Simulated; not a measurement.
# GdPd2Cd3, r2SCAN: a self-consistent calculation at fixed positions

Program: an electronic-structure code (development build), plane waves with its own PAW datasets. The cell is a known structure type with other elements put in, then strained and with its atoms displaced. It was generated, and needn't be a real material.

## Input

Lengths are in Å, energies in eV and positions fractional. Keys for the starting density, mixing and convergence are left out.

```yaml
crystal:
  lattice:
    - [5.825089, 0.096444, 0.014354]
    - [-2.829021, 5.120276, -0.024609]
    - [0.011164, -0.015656, 4.527397]
  atoms:
    - { symbol: Gd, position: [0.021813, 0.006989, 0.046165] }
    - { symbol: Pd, position: [0.380876, 0.64565, 0.999152] }
    - { symbol: Pd, position: [0.639249, 0.327537, 0.041575] }
    - { symbol: Cd, position: [0.491219, 0.018583, 0.574994] }
    - { symbol: Cd, position: [0.512644, 0.517762, 0.444354] }
    - { symbol: Cd, position: [0.982135, 0.459663, 0.513021] }
kpoints:
  mp_grid: { grid: [4, 4, 4], shift: [0.5, 0.5, 0.5] }
magnetization:
  spin_polarized: false
scf:
  occupations: { method: fermi_dirac }
  lower_state_search: standard
hamiltonian:
  pseudopotentials: { kind: paw }
  xc: r2scan
basis:
  ecutwfc: 500
```

## Result

- Free energy: -48116.0941 eV per cell, -8019.3490 eV per atom (its zero depends on the PAW datasets)
- Energy extrapolated to zero smearing: -48115.9978 eV per cell
- Valence electrons: 114
- k-points at the start of the run: 32
- Spin: not polarised

Electrons near each atom are the smooth valence density's integral over a sphere (radii in Å: Gd 1.40, Pd 1.40, Cd 1.40). The spheres may overlap, only waves up to 11 Å⁻¹ are summed, and the values aren't ionic charges.

| Atom | Electrons |
|---|---|
| Gd 1 | 15.71 |
| Pd 2 | 17.35 |
| Pd 3 | 17.40 |
| Cd 4 | 18.84 |
| Cd 5 | 19.07 |
| Cd 6 | 18.78 |

Long-wave Fourier components of the smooth valence density, as its integral over the cell times exp(-iG·r), in electrons:

| h k l | d, Å | Re | Im |
|---|---|---|---|
| 0 1 0 | 5.166 | -19.0 | -6.46 |
| 1 0 0 | 5.145 | -24.2 | 1.70 |
| 1 -1 0 | 5.003 | -9.70 | -0.21 |
| 0 0 1 | 4.527 | -4.44 | -4.48 |
| 0 1 -1 | 3.417 | 13.8 | -6.22 |
| 1 0 1 | 3.401 | 8.61 | -4.38 |
| 1 0 -1 | 3.397 | 3.05 | -1.08 |
| 0 1 1 | 3.393 | 10.7 | 10.9 |
| 1 -1 1 | 3.370 | 16.3 | -14.6 |
| 1 -1 -1 | 3.344 | 20.8 | 14.6 |
| 1 1 0 | 3.008 | 20.5 | -7.99 |
| 1 -2 0 | 2.923 | 17.7 | -16.2 |
| 2 -1 0 | 2.911 | 15.8 | -2.50 |
| 0 2 0 | 2.583 | 34.7 | -1.84 |

This state isn't known to be the ground state.
